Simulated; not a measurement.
# BiRbNF5, a composed functional: a self-consistent calculation at fixed positions

Program: an electronic-structure code (development build), plane waves with its own PAW datasets. The cell is a crystal's, with a point defect. It was generated, and needn't be a real material.

## Input

Lengths are in Å, energies in eV and positions fractional. Keys for the starting density, mixing and convergence are left out.

```yaml
crystal:
  lattice:
    - [3.762343, 2.145358, 2.521497]
    - [-3.717206, 2.115687, 2.48043]
    - [-0.003127, -4.318661, 2.549734]
  atoms:
    - { symbol: Bi, position: [0.979876, 0.985762, 0.995441] }
    - { symbol: Rb, position: [0.535618, 0.469599, 0.532426] }
    - { symbol: "N", position: [0.725486, 0.757095, 0.078103] }
    - { symbol: F, position: [0.127763, 0.706319, 0.798991] }
    - { symbol: F, position: [0.791143, 0.076047, 0.728447] }
    - { symbol: F, position: [0.289121, 0.237207, 0.888866] }
    - { symbol: F, position: [0.917676, 0.292394, 0.203475] }
    - { symbol: F, position: [0.220857, 0.919471, 0.293986] }
kpoints:
  mp_grid: { grid: [4, 4, 4], shift: [0.0, 0.5, 0.5] }
magnetization:
  spin_polarized: false
scf:
  occupations: { method: fermi_dirac }
  lower_state_search: "off"
hamiltonian:
  pseudopotentials: { kind: paw }
  xc:
    exchange: { pbe: { weight: 1.0, kappa: 0.951, mu: 0.1296 } }
    correlation: { pbe: { weight: 1.0, beta: 0.0308 } }
total_charge: 1
basis:
  ecutwfc: 420
```

## Result

- Free energy: -19886.0993 eV per cell, -2485.7624 eV per atom (its zero depends on the PAW datasets)
- Energy extrapolated to zero smearing: -19885.9289 eV per cell
- Valence electrons: 63
- k-points at the start of the run: 32
- Spin: not polarised

Electrons near each atom are the smooth valence density's integral over a sphere (radii in Å: Bi 1.40, Rb 1.40, N 1.02, F 0.96). The spheres may overlap, only waves up to 11 Å⁻¹ are summed, and the values aren't ionic charges.

| Atom | Electrons |
|---|---|
| Bi 1 | 15.23 |
| Rb 2 | 7.44 |
| N 3 | 4.66 |
| F 4 | 6.70 |
| F 5 | 6.93 |
| F 6 | 6.62 |
| F 7 | 6.76 |
| F 8 | 6.68 |

Long-wave Fourier components of the smooth valence density, as its integral over the cell times exp(-iG·r), in electrons:

| h k l | d, Å | Re | Im |
|---|---|---|---|
| 0 0 1 | 4.941 | 14.5 | 3.91 |
| 1 0 0 | 4.928 | 15.3 | -0.83 |
| 0 1 0 | 4.862 | 13.2 | -2.26 |
| 1 0 -1 | 3.740 | 14.2 | 1.22 |
| 1 -1 0 | 3.740 | 10.8 | -1.42 |
| 0 1 -1 | 3.714 | 11.5 | 0.58 |
| 1 0 1 | 3.283 | 14.1 | -2.64 |
| 0 1 1 | 3.261 | 10.5 | -0.25 |
| 1 1 0 | 3.237 | 15.4 | 1.45 |
| 1 -1 1 | 2.983 | 6.44 | 4.55 |
| 1 -1 -1 | 2.980 | 11.0 | -0.21 |
| 1 1 -1 | 2.949 | 14.5 | 2.03 |
| 1 1 1 | 2.517 | -19.5 | 2.75 |
| 0 0 2 | 2.470 | -5.29 | 2.98 |

This state isn't known to be the ground state.
